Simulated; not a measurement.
# CaMgC2O6Si2Au2Yb2, r2SCAN: a self-consistent calculation at fixed positions

Program: an electronic-structure code (development build), plane waves with its own PAW datasets. The cell is a stack of two films. It was generated, and needn't be a real material.

## Input

Lengths are in Å, energies in eV and positions fractional. Keys for the starting density, mixing and convergence are left out.

```yaml
crystal:
  lattice:
    - [4.563034, -0.030788, 0.009998]
    - [-2.317324, 5.271745, 0.098007]
    - [0.020524, 0.181809, 9.27719]
  atoms:
    - { symbol: Ca, position: [0.943533, 0.354468, 0.280994] }
    - { symbol: Mg, position: [0.244281, 0.950378, 0.060213] }
    - { symbol: C, position: [0.29762, 0.047218, 0.400315] }
    - { symbol: C, position: [0.591899, 0.66898, 0.178101] }
    - { symbol: O, position: [0.715115, 0.192587, 0.053002] }
    - { symbol: O, position: [0.547822, 0.030917, 0.414886] }
    - { symbol: O, position: [0.206714, 0.086915, 0.26771] }
    - { symbol: O, position: [0.800152, 0.717173, 0.068749] }
    - { symbol: O, position: [0.35603, 0.674306, 0.156922] }
    - { symbol: O, position: [0.689137, 0.621491, 0.302289] }
    - { symbol: Si, position: [0.254318, 0.726077, 0.850743] }
    - { symbol: Si, position: [0.954141, 0.125074, 0.533385] }
    - { symbol: Au, position: [0.396153, 0.996443, 0.633516] }
    - { symbol: Au, position: [0.645452, 0.520405, 0.914762] }
    - { symbol: Yb, position: [0.963013, 0.109242, 0.836469] }
    - { symbol: Yb, position: [0.692611, 0.581119, 0.617799] }
kpoints:
  mp_grid: { grid: [4, 4, 2], shift: [0.0, 0.5, 0.5] }
magnetization:
  spin_polarized: false
scf:
  occupations: { method: cold, width: 0.0101 }
  lower_state_search: standard
hamiltonian:
  pseudopotentials: { kind: paw }
  xc: r2scan
basis:
  ecutwfc: 500
```

## Result

- Free energy: -62877.1085 eV per cell, -3929.8193 eV per atom (its zero depends on the PAW datasets)
- Energy extrapolated to zero smearing: -62877.1086 eV per cell
- Valence electrons: 158
- k-points at the start of the run: 16
- Spin: not polarised

Electrons near each atom are the smooth valence density's integral over a sphere (radii in Å: Ca 1.40, Mg 1.40, C 1.06, O 0.95, Si 1.40, Au 1.40, Yb 1.40). The spheres may overlap, only waves up to 11 Å⁻¹ are summed, and the values aren't ionic charges.

| Atom | Electrons |
|---|---|
| Ca 1 | 8.67 |
| Mg 2 | 9.80 |
| C 3 | 5.44 |
| C 4 | 6.66 |
| O 5 | 5.63 |
| O 6 | 6.21 |
| O 7 | 5.93 |
| O 8 | 6.20 |
| O 9 | 6.35 |
| O 10 | 5.98 |
| Si 11 | 3.54 |
| Si 12 | 3.63 |
| Au 13 | 18.29 |
| Au 14 | 18.44 |
| Yb 15 | 22.11 |
| Yb 16 | 22.07 |

Long-wave Fourier components of the smooth valence density, as its integral over the cell times exp(-iG·r), in electrons:

| h k l | d, Å | Re | Im |
|---|---|---|---|
| 0 0 1 | 9.272 | 9.29 | 19.6 |
| 0 1 0 | 5.253 | 8.89 | 3.20 |
| 0 1 1 | 4.649 | -0.13 | 3.31 |
| 0 0 2 | 4.636 | -3.66 | -8.28 |
| 0 1 -1 | 4.495 | -6.12 | -6.01 |
| 1 -1 0 | 4.206 | 18.6 | -21.7 |
| 1 0 0 | 4.164 | -10.9 | 24.0 |
| 1 -1 -1 | 3.847 | 5.36 | -6.53 |
| 1 0 1 | 3.827 | 0.86 | 2.49 |
| 1 -1 1 | 3.814 | 13.7 | 23.6 |
| 1 0 -1 | 3.771 | 27.5 | 2.55 |
| 0 1 2 | 3.546 | 24.0 | 10.9 |
| 0 1 -2 | 3.410 | -26.6 | 3.47 |
| 1 -1 -2 | 3.133 | 16.3 | -27.7 |

This state isn't known to be the ground state.
